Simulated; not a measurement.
# Fe4Na4O8, PBE +U: a self-consistent calculation at fixed positions

Program: an electronic-structure code (development build), plane waves with its own PAW datasets. The cell matches entry 1008927 of the Crystallography Open Database, at 1.007 times its volume per atom.

## Input

Lengths are in Å, energies in eV and positions fractional. Keys for the starting density, mixing and convergence are left out.

```yaml
crystal:
  lattice:
    - [5.68452317, 0.0, 0.0]
    - [0.0, 7.15175552, 0.0]
    - [0.0, 0.0, 5.38887184]
  atoms:
    - { symbol: Fe, position: [0.062, 0.13, 0.0], spin: 4.0 }
    - { symbol: Fe, position: [0.938, 0.87, 0.5], spin: -4.0 }
    - { symbol: Fe, position: [0.438, 0.63, 0.5], spin: 4.0 }
    - { symbol: Fe, position: [0.562, 0.37, 0.0], spin: -4.0 }
    - { symbol: Na, position: [0.416, 0.151, 0.489] }
    - { symbol: Na, position: [0.584, 0.849, 0.989] }
    - { symbol: Na, position: [0.084, 0.651, 0.989] }
    - { symbol: Na, position: [0.916, 0.349, 0.489] }
    - { symbol: O, position: [0.043, 0.084, 0.339] }
    - { symbol: O, position: [0.957, 0.916, 0.839] }
    - { symbol: O, position: [0.457, 0.584, 0.839] }
    - { symbol: O, position: [0.543, 0.416, 0.339] }
    - { symbol: O, position: [0.38, 0.153, 0.927] }
    - { symbol: O, position: [0.62, 0.847, 0.427] }
    - { symbol: O, position: [0.12, 0.653, 0.427] }
    - { symbol: O, position: [0.88, 0.347, 0.927] }
kpoints:
  mp_grid: { grid: [3, 3, 4], shift: [0.5, 0.5, 0.0] }
magnetization:
  spin_polarized: true
scf:
  occupations: { method: fermi_dirac, width: 0.0104 }
hamiltonian:
  pseudopotentials: { kind: paw }
  xc: pbe
  hubbard:
    projectors: all-electron-ortho-atomic
    sites: [{ species: Fe, l: d, u_eff: 4.88 }]
basis:
  ecutwfc: 420
```

## Result

- Free energy: -28402.3301 eV per cell, -1775.1456 eV per atom (its zero depends on the PAW datasets)
- Energy extrapolated to zero smearing: -28402.3301 eV per cell
- Valence electrons: 148
- k-points at the start of the run: 14
- Spin: collinear
- Total spin moment of the cell: about 0.0 μB

Electrons near each atom are the smooth valence density's integral over a sphere (radii in Å: Fe 1.40, Na 1.40, O 0.95). The spheres may overlap, only waves up to 11 Å⁻¹ are summed, and the values aren't ionic charges. The spin moments are the program's own, from other spheres that don't overlap.

| Atom | Electrons | Spin moment, μB |
|---|---|---|
| Fe 1 | 16.29 | 3.62 |
| Fe 2 | 16.29 | -3.62 |
| Fe 3 | 16.29 | 3.62 |
| Fe 4 | 16.29 | -3.62 |
| Na 5 | 8.44 | 0.00 |
| Na 6 | 8.44 | 0.00 |
| Na 7 | 8.44 | 0.00 |
| Na 8 | 8.44 | 0.00 |
| O 9 | 5.75 | 0.00 |
| O 10 | 5.75 | 0.00 |
| O 11 | 5.75 | 0.00 |
| O 12 | 5.75 | 0.00 |
| O 13 | 5.71 | 0.01 |
| O 14 | 5.71 | -0.01 |
| O 15 | 5.71 | 0.01 |
| O 16 | 5.71 | -0.01 |

Long-wave Fourier components of the smooth valence density, as its integral over the cell times exp(-iG·r), in electrons:

| h k l | d, Å | Re | Im |
|---|---|---|---|
| 1 1 0 | 4.450 | 27.1 | 0.00 |
| 1 -1 0 | 4.450 | 27.1 | 0.00 |
| 0 1 1 | 4.304 | -3.09 | -23.7 |
| 0 1 -1 | 4.304 | 3.09 | -23.7 |
| 0 2 0 | 3.576 | -9.12 | 0.00 |
| 1 1 1 | 3.431 | -1.03 | -8.65 |
| 1 1 -1 | 3.431 | 1.03 | -8.65 |
| 1 -1 1 | 3.431 | -1.03 | -8.65 |
| 1 -1 -1 | 3.431 | 1.03 | -8.65 |
| 1 2 0 | 3.027 | -45.9 | 0.00 |
| 1 -2 0 | 3.027 | 45.9 | 0.00 |
| 2 0 0 | 2.842 | 59.9 | 0.00 |
| 0 0 2 | 2.694 | 69.9 | 32.2 |
| 2 1 0 | 2.641 | 6.07 | 0.00 |

This state isn't known to be the ground state.
